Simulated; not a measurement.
# Pd2Ga4Tm2, r2SCAN: a self-consistent calculation at fixed positions

Program: an electronic-structure code (development build), plane waves with its own PAW datasets. The cell is strained, with displaced atoms. It was generated, and needn't be a real material.

## Input

Lengths are in Å, energies in eV and positions fractional. Keys for the starting density, mixing and convergence are left out.

```yaml
crystal:
  lattice:
    - [4.402426, -0.005162, -0.001931]
    - [2.207129, -5.051851, 0.002633]
    - [0.002916, 0.004742, -6.641371]
  atoms:
    - { symbol: Pd, position: [0.788525, 0.39631, 0.751189] }
    - { symbol: Pd, position: [0.226212, 0.588787, 0.241723] }
    - { symbol: Ga, position: [0.36583, 0.254645, 0.940197] }
    - { symbol: Ga, position: [0.609414, 0.742365, 0.432677] }
    - { symbol: Ga, position: [0.621243, 0.740171, 0.062249] }
    - { symbol: Ga, position: [0.38167, 0.241285, 0.560501] }
    - { symbol: Tm, position: [0.090966, 0.823076, 0.752785] }
    - { symbol: Tm, position: [0.914606, 0.172338, 0.249391] }
kpoints:
  mp_grid: { grid: [5, 4, 3], shift: [0.0, 0.0, 0.5] }
magnetization:
  spin_polarized: true
scf:
  occupations: { method: cold, width: 0.038 }
hamiltonian:
  pseudopotentials: { kind: paw }
  xc: r2scan
basis:
  ecutwfc: 500
```

## Result

- Free energy: -54984.5161 eV per cell, -6873.0645 eV per atom (its zero depends on the PAW datasets)
- Energy extrapolated to zero smearing: -54984.5148 eV per cell
- Valence electrons: 134
- k-points at the start of the run: 31
- Spin: collinear
- Total spin moment of the cell: about 3.4 μB

Electrons near each atom are the smooth valence density's integral over a sphere (radii in Å: Pd 1.40, Ga 1.40, Tm 1.40). The spheres may overlap, only waves up to 11 Å⁻¹ are summed, and the values aren't ionic charges. The spin moments are the program's own, from other spheres that don't overlap.

| Atom | Electrons | Spin moment, μB |
|---|---|---|
| Pd 1 | 17.46 | 0.00 |
| Pd 2 | 17.50 | 0.00 |
| Ga 3 | 12.20 | 0.00 |
| Ga 4 | 12.21 | 0.00 |
| Ga 5 | 12.23 | 0.00 |
| Ga 6 | 12.18 | 0.00 |
| Tm 7 | 20.75 | 1.65 |
| Tm 8 | 20.76 | 1.66 |

Long-wave Fourier components of the smooth valence density, as its integral over the cell times exp(-iG·r), in electrons:

| h k l | d, Å | Re | Im |
|---|---|---|---|
| 0 0 1 | 6.641 | 1.59 | -0.62 |
| 0 1 0 | 5.049 | -8.34 | -0.94 |
| 1 1 0 | 4.039 | 14.1 | -2.01 |
| 1 0 0 | 4.032 | 5.90 | -1.82 |
| 0 1 -1 | 4.022 | -1.20 | -0.17 |
| 0 1 1 | 4.017 | -1.76 | 1.47 |
| 1 1 1 | 3.451 | -4.79 | 0.46 |
| 1 1 -1 | 3.451 | 4.80 | 1.13 |
| 1 0 1 | 3.449 | 4.09 | 0.84 |
| 1 0 -1 | 3.445 | -1.27 | -2.37 |
| 0 0 2 | 3.321 | -31.0 | -0.30 |
| 0 1 -2 | 2.776 | 4.10 | -0.62 |
| 0 1 2 | 2.773 | 3.47 | 0.53 |
| 1 2 0 | 2.677 | 5.57 | 1.74 |

This state isn't known to be the ground state. An open f shell has many self-consistent states, and a run often ends in a higher one.
